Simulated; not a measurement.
# Lu2Cl2Ga4H4, r2SCAN: a self-consistent calculation at fixed positions

Program: an electronic-structure code (development build), plane waves with its own PAW datasets. The cell is a known structure type with other elements put in, at an estimated volume. It was generated, and needn't be a real material.

## Input

Lengths are in Å, energies in eV and positions fractional. Keys for the starting density, mixing and convergence are left out.

```yaml
crystal:
  lattice:
    - [6.70301, 0.0, 0.0]
    - [0.0, 3.808225, 0.0]
    - [-1.827911, 0.0, 6.862079]
  atoms:
    - { symbol: Lu, position: [0.27931, 0.25, 0.10637] }
    - { symbol: Lu, position: [0.72069, 0.75, 0.89363] }
    - { symbol: Cl, position: [0.2271, 0.75, 0.4222] }
    - { symbol: Cl, position: [0.7729, 0.25, 0.5778] }
    - { symbol: Ga, position: [0.1052, 0.75, 0.906] }
    - { symbol: Ga, position: [0.8948, 0.25, 0.094] }
    - { symbol: H, position: [0.131, 0.75, 0.7645] }
    - { symbol: H, position: [0.869, 0.25, 0.2355] }
    - { symbol: Ga, position: [0.5412, 0.75, 0.1582] }
    - { symbol: Ga, position: [0.4588, 0.25, 0.8418] }
    - { symbol: H, position: [0.6442, 0.75, 0.2996] }
    - { symbol: H, position: [0.3558, 0.25, 0.7004] }
kpoints:
  mp_grid: { grid: [3, 5, 3], shift: [0.0, 0.0, 0.0] }
magnetization:
  spin_polarized: false
scf:
  occupations: { method: fermi_dirac }
  lower_state_search: "off"
hamiltonian:
  pseudopotentials: { kind: paw }
  xc: r2scan
basis:
  ecutwfc: 500
```

## Result

- Free energy: -46859.2423 eV per cell, -3904.9369 eV per atom (its zero depends on the PAW datasets)
- Energy extrapolated to zero smearing: -46859.2203 eV per cell
- Valence electrons: 120
- k-points at the start of the run: 15
- Spin: not polarised

Electrons near each atom are the smooth valence density's integral over a sphere (radii in Å: Lu 1.40, Cl 1.28, Ga 1.40, H 0.66). The spheres may overlap, only waves up to 11 Å⁻¹ are summed, and the values aren't ionic charges.

| Atom | Electrons |
|---|---|
| Lu 1 | 23.42 |
| Lu 2 | 23.42 |
| Cl 3 | 6.18 |
| Cl 4 | 6.18 |
| Ga 5 | 13.05 |
| Ga 6 | 13.05 |
| H 7 | 1.17 |
| H 8 | 1.17 |
| Ga 9 | 13.04 |
| Ga 10 | 13.04 |
| H 11 | 1.15 |
| H 12 | 1.15 |

Long-wave Fourier components of the smooth valence density, as its integral over the cell times exp(-iG·r), in electrons:

| h k l | d, Å | Re | Im |
|---|---|---|---|
| 0 0 1 | 6.862 | 57.4 | 0.00 |
| 1 0 0 | 6.477 | -10.5 | 0.00 |
| 1 0 -1 | 5.464 | 12.1 | 0.00 |
| 1 0 1 | 4.201 | -19.0 | 0.00 |
| 0 0 2 | 3.431 | 10.8 | 0.00 |
| 1 0 -2 | 3.418 | 25.7 | 0.00 |
| 0 1 1 | 3.330 | -13.1 | 0.00 |
| 0 1 -1 | 3.330 | 13.1 | 0.00 |
| 1 1 0 | 3.283 | -20.7 | 0.00 |
| 1 -1 0 | 3.283 | 20.7 | 0.00 |
| 2 0 -1 | 3.272 | -16.3 | 0.00 |
| 2 0 0 | 3.239 | -20.3 | 0.00 |
| 1 1 -1 | 3.124 | -5.59 | 0.00 |
| 1 -1 -1 | 3.124 | 5.59 | 0.00 |

This state isn't known to be the ground state.
